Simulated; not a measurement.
# Cd2In4S7, PBE: a self-consistent calculation at fixed positions

Program: an electronic-structure code (development build), plane waves with its own PAW datasets. The cell is a crystal's, with a point defect. It was generated, and needn't be a real material.

## Input

Lengths are in Å, energies in eV and positions fractional. Keys for the starting density, mixing and convergence are left out.

```yaml
crystal:
  lattice:
    - [-0.047071, 5.35692, 5.860882]
    - [5.414503, 0.157708, 5.656103]
    - [5.531412, 5.269051, 0.040798]
  atoms:
    - { symbol: Cd, position: [0.020203, 0.96394, 0.002846] }
    - { symbol: Cd, position: [0.212492, 0.259867, 0.269112] }
    - { symbol: In, position: [0.629792, 0.61052, 0.641772] }
    - { symbol: In, position: [0.140098, 0.611332, 0.616567] }
    - { symbol: In, position: [0.638949, 0.602444, 0.149855] }
    - { symbol: In, position: [0.611988, 0.126376, 0.62261] }
    - { symbol: S, position: [0.377894, 0.375602, 0.417086] }
    - { symbol: S, position: [0.423477, 0.847265, 0.871587] }
    - { symbol: S, position: [0.405383, 0.347765, 0.869506] }
    - { symbol: S, position: [0.868014, 0.400723, 0.868368] }
    - { symbol: S, position: [0.826967, 0.40466, 0.372874] }
    - { symbol: S, position: [0.404261, 0.83747, 0.368133] }
    - { symbol: S, position: [0.860316, 0.877603, 0.404314] }
kpoints:
  mp_grid: { grid: [3, 3, 3], shift: [0.0, 0.5, 0.0] }
magnetization:
  spin_polarized: false
scf:
  occupations: { method: fermi_dirac }
  lower_state_search: "off"
hamiltonian:
  pseudopotentials: { kind: paw }
  xc: pbe
basis:
  ecutwfc: 420
```

## Result

- Free energy: -45218.6367 eV per cell, -3478.3567 eV per atom (its zero depends on the PAW datasets)
- Energy extrapolated to zero smearing: -45218.5903 eV per cell
- Valence electrons: 134
- k-points at the start of the run: 14
- Spin: not polarised

Electrons near each atom are the smooth valence density's integral over a sphere (radii in Å: Cd 1.40, In 1.40, S 1.32). The spheres may overlap, only waves up to 11 Å⁻¹ are summed, and the values aren't ionic charges.

| Atom | Electrons |
|---|---|
| Cd 1 | 18.62 |
| Cd 2 | 18.65 |
| In 3 | 11.41 |
| In 4 | 11.41 |
| In 5 | 11.66 |
| In 6 | 11.53 |
| S 7 | 5.49 |
| S 8 | 5.32 |
| S 9 | 5.28 |
| S 10 | 5.32 |
| S 11 | 5.57 |
| S 12 | 5.33 |
| S 13 | 5.30 |

Long-wave Fourier components of the smooth valence density, as its integral over the cell times exp(-iG·r), in electrons:

| h k l | d, Å | Re | Im |
|---|---|---|---|
| 1 0 0 | 6.448 | -1.66 | -3.91 |
| 1 1 1 | 6.388 | 2.36 | -3.20 |
| 0 0 1 | 6.316 | -5.94 | -4.85 |
| 0 1 0 | 6.143 | -7.15 | -2.33 |
| 1 1 0 | 5.732 | 0.24 | -5.91 |
| 0 1 1 | 5.494 | 3.25 | 2.08 |
| 1 0 1 | 5.230 | 3.08 | -8.98 |
| 1 0 -1 | 4.027 | 26.9 | 5.79 |
| 2 1 1 | 3.953 | 34.7 | 4.65 |
| 1 2 1 | 3.909 | 34.2 | 6.00 |
| 1 1 2 | 3.815 | 35.3 | 8.79 |
| 0 1 -1 | 3.779 | 26.6 | 3.90 |
| 1 -1 0 | 3.762 | 26.1 | -3.35 |
| 2 1 0 | 3.482 | 25.8 | 22.2 |

This state isn't known to be the ground state.
